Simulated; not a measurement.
# Zn2P2Ca, PBE: a self-consistent calculation at fixed positions

Program: an electronic-structure code (development build), plane waves with its own PAW datasets. The cell is strained, with displaced atoms. It was generated, and needn't be a real material.

## Input

Lengths are in Å, energies in eV and positions fractional. Keys for the starting density, mixing and convergence are left out.

```yaml
crystal:
  lattice:
    - [1.988844, 3.430796, 0.002101]
    - [-2.118103, 3.505423, -0.017857]
    - [0.033787, -0.015401, 6.640105]
  atoms:
    - { symbol: Zn, position: [0.275412, 0.312172, 0.629152] }
    - { symbol: Zn, position: [0.659972, 0.643231, 0.392324] }
    - { symbol: P, position: [0.357986, 0.328363, 0.273208] }
    - { symbol: P, position: [0.696742, 0.656677, 0.758461] }
    - { symbol: Ca, position: [0.012522, 0.934091, 0.97199] }
kpoints:
  mp_grid: { grid: [5, 5, 3], shift: [0.0, 0.5, 0.0] }
magnetization:
  spin_polarized: false
scf:
  occupations: { method: methfessel_paxton, width: 0.0203 }
  lower_state_search: "off"
hamiltonian:
  pseudopotentials: { kind: paw }
  xc: pbe
basis:
  ecutwfc: 420
```

## Result

- Free energy: -9968.9674 eV per cell, -1993.7935 eV per atom (its zero depends on the PAW datasets)
- Energy extrapolated to zero smearing: -9968.9674 eV per cell
- Valence electrons: 44
- k-points at the start of the run: 38
- Spin: not polarised

Electrons near each atom are the smooth valence density's integral over a sphere (radii in Å: Zn 1.40, P 1.39, Ca 1.40). The spheres may overlap, only waves up to 11 Å⁻¹ are summed, and the values aren't ionic charges.

| Atom | Electrons |
|---|---|
| Zn 1 | 11.50 |
| Zn 2 | 11.43 |
| P 3 | 4.65 |
| P 4 | 4.83 |
| Ca 5 | 8.61 |

Long-wave Fourier components of the smooth valence density, as its integral over the cell times exp(-iG·r), in electrons:

| h k l | d, Å | Re | Im |
|---|---|---|---|
| 0 0 1 | 6.640 | -8.04 | 2.59 |
| 0 1 0 | 3.590 | -5.97 | 1.23 |
| 1 0 0 | 3.476 | -2.33 | -1.33 |
| 1 1 0 | 3.466 | -7.16 | -1.42 |
| 0 0 2 | 3.320 | 2.77 | 2.86 |
| 0 1 -1 | 3.173 | 5.75 | 1.19 |
| 0 1 1 | 3.144 | 17.9 | 4.64 |
| 1 0 1 | 3.088 | 17.6 | 3.53 |
| 1 1 -1 | 3.078 | 17.8 | 7.75 |
| 1 0 -1 | 3.072 | 2.88 | -3.38 |
| 1 1 1 | 3.067 | 7.17 | 1.70 |
| 0 1 -2 | 2.451 | 17.2 | 3.74 |
| 0 1 2 | 2.425 | -8.87 | 2.91 |
| 1 0 2 | 2.408 | -8.75 | -0.17 |

This state isn't known to be the ground state.
